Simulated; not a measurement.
# As2CaZn2GeMg2, PBE: a self-consistent calculation at fixed positions

Program: an electronic-structure code (development build), plane waves with its own PAW datasets. The cell is a stack of two films. It was generated, and needn't be a real material.

## Input

Lengths are in Å, energies in eV and positions fractional. Keys for the starting density, mixing and convergence are left out.

```yaml
crystal:
  lattice:
    - [4.403371, 0.011553, 0.020949]
    - [2.21169, 3.808818, 0.008851]
    - [0.052553, -0.004703, 11.056742]
  atoms:
    - { symbol: As, position: [0.268423, 0.945193, 0.453522] }
    - { symbol: As, position: [0.940944, 0.545419, 0.15103] }
    - { symbol: Ca, position: [0.617484, 0.263355, 0.300738] }
    - { symbol: Zn, position: [0.27745, 0.917104, 0.075046] }
    - { symbol: Zn, position: [0.940053, 0.608772, 0.502433] }
    - { symbol: Ge, position: [0.710843, 0.27226, 0.932346] }
    - { symbol: Mg, position: [0.727284, 0.263179, 0.658108] }
    - { symbol: Mg, position: [0.358431, 0.930461, 0.837714] }
kpoints:
  mp_grid: { grid: [5, 5, 2], shift: [0.0, 0.5, 0.5] }
magnetization:
  spin_polarized: false
scf:
  occupations: { method: fermi_dirac }
  lower_state_search: "off"
hamiltonian:
  pseudopotentials: { kind: paw }
  xc: pbe
basis:
  ecutwfc: 420
```

## Result

- Free energy: -26310.9135 eV per cell, -3288.8642 eV per atom (its zero depends on the PAW datasets)
- Energy extrapolated to zero smearing: -26310.8458 eV per cell
- Valence electrons: 98
- k-points at the start of the run: 25
- Spin: not polarised

Electrons near each atom are the smooth valence density's integral over a sphere (radii in Å: As 1.40, Ca 1.40, Zn 1.40, Ge 1.40, Mg 1.40). The spheres may overlap, only waves up to 11 Å⁻¹ are summed, and the values aren't ionic charges.

| Atom | Electrons |
|---|---|
| As 1 | 14.07 |
| As 2 | 14.03 |
| Ca 3 | 8.47 |
| Zn 4 | 11.18 |
| Zn 5 | 11.20 |
| Ge 6 | 12.76 |
| Mg 7 | 8.78 |
| Mg 8 | 8.95 |

Long-wave Fourier components of the smooth valence density, as its integral over the cell times exp(-iG·r), in electrons:

| h k l | d, Å | Re | Im |
|---|---|---|---|
| 0 0 1 | 11.056 | 2.53 | -8.14 |
| 0 0 2 | 5.528 | 17.7 | -0.18 |
| 1 1 0 | 3.819 | 6.85 | -19.7 |
| 0 1 0 | 3.803 | 4.94 | -3.99 |
| 1 0 0 | 3.802 | 3.12 | 3.58 |
| 0 0 3 | 3.686 | -17.5 | -4.72 |
| 1 1 1 | 3.619 | 7.36 | 6.51 |
| 1 0 1 | 3.605 | -11.0 | -6.46 |
| 1 1 -1 | 3.601 | 4.06 | -16.5 |
| 0 1 -1 | 3.597 | -6.90 | -12.5 |
| 0 1 1 | 3.595 | 8.14 | 1.93 |
| 1 0 -1 | 3.586 | 0.08 | 11.2 |
| 1 1 2 | 3.154 | 1.54 | 1.04 |
| 1 0 2 | 3.145 | 11.8 | -25.3 |

This state isn't known to be the ground state.
